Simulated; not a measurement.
# Cr2Se2, a composed functional: a self-consistent calculation at fixed positions

Program: an electronic-structure code (development build), plane waves with its own PAW datasets. The cell matches entry 9008890 of the Crystallography Open Database, at 0.990 times its volume per atom.

## Input

Lengths are in Å, energies in eV and positions fractional. Keys for the starting density, mixing and convergence are left out.

```yaml
crystal:
  lattice:
    - [3.67111333, 0.0, 0.0]
    - [-1.83555666, 3.17927981, 0.0]
    - [0.0, 0.0, 5.99794547]
  atoms:
    - { symbol: Cr, position: [0.0, 0.0, 0.0], spin: 3.0 }
    - { symbol: Cr, position: [0.0, 0.0, 0.5], spin: 3.0 }
    - { symbol: Se, position: [0.33333, 0.66667, 0.25], spin: 0.0 }
    - { symbol: Se, position: [0.66666, 0.33333, 0.75], spin: 0.0 }
kpoints:
  mp_grid: { grid: [3, 3, 2], shift: [0, 0, 0] }
magnetization:
  spin_polarized: true
scf:
  occupations: { method: fermi_dirac }
  lower_state_search: full
hamiltonian:
  pseudopotentials: { kind: paw }
  xc:
    exchange: pbe
    correlation: pbe
    exx: [{ coeff: 0.316, omega: 0.757 }, { coeff: 0.131 }]
basis:
  ecutwfc: 420
```

## Result

The hybrid ran on the mesh above. Its free energy and density were then corrected to a 6×6×3 mesh, by adding the change that a PBE run showed between the two meshes.

- Free energy: -17697.6659 eV per cell, -4424.4165 eV per atom (its zero depends on the PAW datasets)
- Valence electrons: 60
- Spin: collinear
- Total spin moment of the cell: about 8.4 μB

Electrons near each atom are the smooth valence density's integral over a sphere (radii in Å: Cr 1.40, Se 1.40). The spheres may overlap, only waves up to 11 Å⁻¹ are summed, and the values aren't ionic charges. The spin moments are the program's own, from other spheres that don't overlap.

| Atom | Electrons | Spin moment, μB |
|---|---|---|
| Cr 1 | 13.28 | 3.67 |
| Cr 2 | 13.28 | 3.67 |
| Se 3 | 15.29 | -0.12 |
| Se 4 | 15.29 | -0.12 |

Long-wave Fourier components of the smooth valence density, as its integral over the cell times exp(-iG·r), in electrons:

| h k l | d, Å | Re | Im |
|---|---|---|---|
| 0 1 0 | 3.179 | 8.20 | 0.00 |
| 1 0 0 | 3.179 | 8.18 | 0.00 |
| 1 -1 0 | 3.179 | 8.20 | 0.00 |
| 0 0 2 | 2.999 | -2.99 | 0.00 |
| 0 1 1 | 2.809 | 18.1 | 0.00 |
| 0 1 -1 | 2.809 | -18.1 | 0.00 |
| 1 0 1 | 2.809 | -18.1 | 0.00 |
| 1 0 -1 | 2.809 | 18.1 | 0.00 |
| 1 -1 1 | 2.809 | 18.1 | 0.00 |
| 1 -1 -1 | 2.809 | -18.1 | 0.00 |
| 0 1 2 | 2.182 | 23.1 | 0.00 |
| 0 1 -2 | 2.182 | 23.1 | 0.00 |
| 1 0 2 | 2.182 | 23.1 | 0.00 |
| 1 0 -2 | 2.182 | 23.1 | 0.00 |

This state isn't known to be the ground state.
